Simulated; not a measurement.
# TiRb2Cl6, PBE +U: a self-consistent calculation at fixed positions

Program: an electronic-structure code (development build), plane waves with its own PAW datasets. The cell is a slab in vacuum. It was generated, and needn't be a real material.

## Input

Lengths are in Å, energies in eV and positions fractional. Keys for the starting density, mixing and convergence are left out.

```yaml
crystal:
  lattice:
    - [6.875834, 0.0, 0.0]
    - [3.645518, 6.158319, 0.0]
    - [0.0, 0.0, 20.00147205]
  atoms:
    - { symbol: Ti, position: [0.149377, 0.15368, 0.49950422] }
    - { symbol: Rb, position: [0.490497, 0.550701, 0.57503128] }
    - { symbol: Rb, position: [0.852079, 0.822292, 0.43327964] }
    - { symbol: Cl, position: [0.999032, 0.496362, 0.5667182] }
    - { symbol: Cl, position: [0.464063, 0.978128, 0.56593199] }
    - { symbol: Cl, position: [0.378117, 0.822776, 0.45009965] }
    - { symbol: Cl, position: [0.873277, 0.27711, 0.44050278] }
    - { symbol: Cl, position: [0.306951, 0.314483, 0.42496872] }
    - { symbol: Cl, position: [0.97689, 0.989472, 0.57472828] }
kpoints:
  mp_grid: { grid: [3, 3, 1], shift: [0.0, 0.5, 0.0] }
magnetization:
  spin_polarized: false
scf:
  occupations: { method: fermi_dirac, width: 0.0361 }
hamiltonian:
  pseudopotentials: { kind: paw }
  xc: pbe
  hubbard:
    projectors: all-electron-ortho-atomic
    sites: [{ species: Ti, l: d, u_eff: 2.23 }]
efield:
  axis: 3
  dipole_correction: true
basis:
  ecutwfc: 420
```

## Result

- Free energy: -15523.8942 eV per cell, -1724.8771 eV per atom (its zero depends on the PAW datasets)
- Energy extrapolated to zero smearing: -15523.8942 eV per cell
- Valence electrons: 72
- k-points at the start of the run: 5
- Spin: not polarised

Electrons near each atom are the smooth valence density's integral over a sphere (radii in Å: Ti 1.40, Rb 1.40, Cl 1.28). The spheres may overlap, only waves up to 11 Å⁻¹ are summed, and the values aren't ionic charges.

| Atom | Electrons |
|---|---|
| Ti 1 | 11.28 |
| Rb 2 | 7.47 |
| Rb 3 | 7.44 |
| Cl 4 | 6.20 |
| Cl 5 | 6.29 |
| Cl 6 | 6.30 |
| Cl 7 | 6.40 |
| Cl 8 | 6.21 |
| Cl 9 | 6.19 |

Eigenvalues of the Hubbard occupation matrices (for one spin):

- Ti 1 3d: 0.14 0.19 0.19 0.33 0.39

Long-wave Fourier components of the smooth valence density, as its integral over the cell times exp(-iG·r), in electrons:

| h k l | d, Å | Re | Im |
|---|---|---|---|
| 0 0 1 | 20.002 | -65.6 | 1.36 |
| 0 0 2 | 10.001 | 48.5 | -1.97 |
| 0 0 3 | 6.667 | -26.0 | 1.45 |
| 0 1 0 | 6.158 | 7.45 | -4.75 |
| 1 1 0 | 6.089 | -4.57 | -12.5 |
| 1 0 0 | 5.917 | 6.97 | -8.99 |
| 0 1 1 | 5.886 | -9.26 | 3.88 |
| 0 1 -1 | 5.886 | -5.45 | 5.75 |
| 1 1 1 | 5.825 | 6.46 | 14.9 |
| 1 1 -1 | 5.825 | 2.43 | 10.0 |
| 1 0 1 | 5.674 | -6.55 | 7.51 |
| 1 0 -1 | 5.674 | -6.96 | 9.96 |
| 0 1 2 | 5.244 | 10.2 | -3.26 |
| 0 1 -2 | 5.244 | 3.98 | -6.74 |

This state isn't known to be the ground state.
